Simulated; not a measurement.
# Pr2Pt4, PBE: a self-consistent calculation at fixed positions

Program: an electronic-structure code (development build), plane waves with its own PAW datasets. The cell is a slab in vacuum. It was generated, and needn't be a real material.

## Input

Lengths are in Å, energies in eV and positions fractional. Keys for the starting density, mixing and convergence are left out.

```yaml
crystal:
  lattice:
    - [7.608394, 0.0, 0.0]
    - [0.007077, 5.45336, 0.0]
    - [0.0, 0.0, 13.26214]
  atoms:
    - { symbol: Pr, position: [0.1249, 0.146349, 0.048639] }
    - { symbol: Pr, position: [0.376532, 0.625151, 0.051651] }
    - { symbol: Pt, position: [0.750548, 0.365574, 0.050406] }
    - { symbol: Pt, position: [0.504759, 0.133943, 0.150345] }
    - { symbol: Pt, position: [0.990111, 0.622601, 0.150638] }
    - { symbol: Pt, position: [0.740774, 0.879429, 0.046843] }
kpoints:
  mp_grid: { grid: [3, 4, 1], shift: [0.5, 0.0, 0.0] }
magnetization:
  spin_polarized: false
scf:
  occupations: { method: fermi_dirac }
  lower_state_search: "off"
hamiltonian:
  pseudopotentials: { kind: paw }
  xc: pbe
basis:
  ecutwfc: 420
```

## Result

- Free energy: -63957.2516 eV per cell, -10659.5419 eV per atom (its zero depends on the PAW datasets)
- Energy extrapolated to zero smearing: -63956.6934 eV per cell
- Valence electrons: 98
- k-points at the start of the run: 7
- Spin: not polarised

Electrons near each atom are the smooth valence density's integral over a sphere (radii in Å: Pr 1.40, Pt 1.40). The spheres may overlap, only waves up to 11 Å⁻¹ are summed, and the values aren't ionic charges.

| Atom | Electrons |
|---|---|
| Pr 1 | 10.41 |
| Pr 2 | 10.41 |
| Pt 3 | 16.90 |
| Pt 4 | 16.81 |
| Pt 5 | 16.77 |
| Pt 6 | 16.87 |

Long-wave Fourier components of the smooth valence density, as its integral over the cell times exp(-iG·r), in electrons:

| h k l | d, Å | Re | Im |
|---|---|---|---|
| 0 0 1 | 13.262 | 77.3 | -46.7 |
| 1 0 0 | 7.608 | -1.00 | 19.3 |
| 0 0 2 | 6.631 | 33.4 | -61.8 |
| 1 0 1 | 6.599 | 5.14 | 18.1 |
| 1 0 -1 | 6.599 | -6.95 | 17.3 |
| 0 1 0 | 5.453 | -0.82 | -2.55 |
| 0 1 1 | 5.044 | -1.58 | -1.06 |
| 0 1 -1 | 5.044 | 0.90 | -3.03 |
| 1 0 2 | 4.999 | 9.72 | 14.3 |
| 1 0 -2 | 4.999 | -11.0 | 12.9 |
| 1 1 0 | 4.435 | -12.5 | 12.0 |
| 1 -1 0 | 4.430 | -12.5 | -9.81 |
| 0 0 3 | 4.421 | 0.27 | -45.0 |
| 0 1 2 | 4.212 | -1.09 | 0.23 |

This state isn't known to be the ground state.
